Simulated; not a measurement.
# Ag2Au2Rb2, a composed functional: a self-consistent calculation at fixed positions

Program: an electronic-structure code (development build), plane waves with its own PAW datasets. The cell is a known structure type with other elements put in, at an estimated volume. It was generated, and needn't be a real material.

## Input

Lengths are in Å, energies in eV and positions fractional. Keys for the starting density, mixing and convergence are left out.

```yaml
crystal:
  lattice:
    - [5.569186, 0.0, 0.0]
    - [0.0, 4.764206, 0.0]
    - [0.0, 0.0, 6.759769]
  atoms:
    - { symbol: Ag, position: [0.25, 0.0, 0.2965] }
    - { symbol: Ag, position: [0.75, 0.0, 0.7035] }
    - { symbol: Au, position: [0.0, 0.0, 0.0] }
    - { symbol: Au, position: [0.5, 0.0, 0.0] }
    - { symbol: Rb, position: [0.25, 0.5, 0.7073] }
    - { symbol: Rb, position: [0.75, 0.5, 0.2927] }
kpoints:
  mp_grid: { grid: [2, 2, 2], shift: [0, 0, 0] }
magnetization:
  spin_polarized: false
scf:
  occupations: { method: methfessel_paxton, width: 0.2853 }
hamiltonian:
  pseudopotentials: { kind: paw }
  xc:
    exchange: hjs_pbesol
    correlation: pbesol
    exx: { coeff: 0.253, omega: 0.257 }
basis:
  ecutwfc: 420
```

## Result

The hybrid ran on the mesh above. Its free energy and density were then corrected to a 3×4×3 mesh, by adding the change that a PBEsol run showed between the two meshes.

- Free energy: -47648.1718 eV per cell, -7941.3620 eV per atom (its zero depends on the PAW datasets)
- Valence electrons: 94
- k-points at the start of the run: 8
- Spin: not polarised

Electrons near each atom are the smooth valence density's integral over a sphere (radii in Å: Ag 1.40, Au 1.40, Rb 1.40). The spheres may overlap, only waves up to 11 Å⁻¹ are summed, and the values aren't ionic charges.

| Atom | Electrons |
|---|---|
| Ag 1 | 18.24 |
| Ag 2 | 18.24 |
| Au 3 | 18.04 |
| Au 4 | 18.04 |
| Rb 5 | 7.47 |
| Rb 6 | 7.47 |

Long-wave Fourier components of the smooth valence density, as its integral over the cell times exp(-iG·r), in electrons:

| h k l | d, Å | Re | Im |
|---|---|---|---|
| 0 0 1 | 6.760 | 20.5 | 0.00 |
| 0 1 0 | 4.764 | 50.7 | 0.00 |
| 1 0 1 | 4.298 | -18.1 | 0.00 |
| 1 0 -1 | 4.298 | 18.1 | 0.00 |
| 0 1 1 | 3.894 | 22.6 | 0.00 |
| 0 1 -1 | 3.894 | 22.6 | 0.00 |
| 0 0 2 | 3.380 | -5.21 | 0.00 |
| 1 1 1 | 3.191 | -33.9 | 0.00 |
| 1 1 -1 | 3.191 | 33.9 | 0.00 |
| 1 -1 1 | 3.191 | -33.9 | 0.00 |
| 1 -1 -1 | 3.191 | 33.9 | 0.00 |
| 1 0 2 | 2.889 | 9.40 | 0.00 |
| 1 0 -2 | 2.889 | -9.40 | 0.00 |
| 2 0 0 | 2.785 | -9.54 | 0.00 |

This state isn't known to be the ground state.
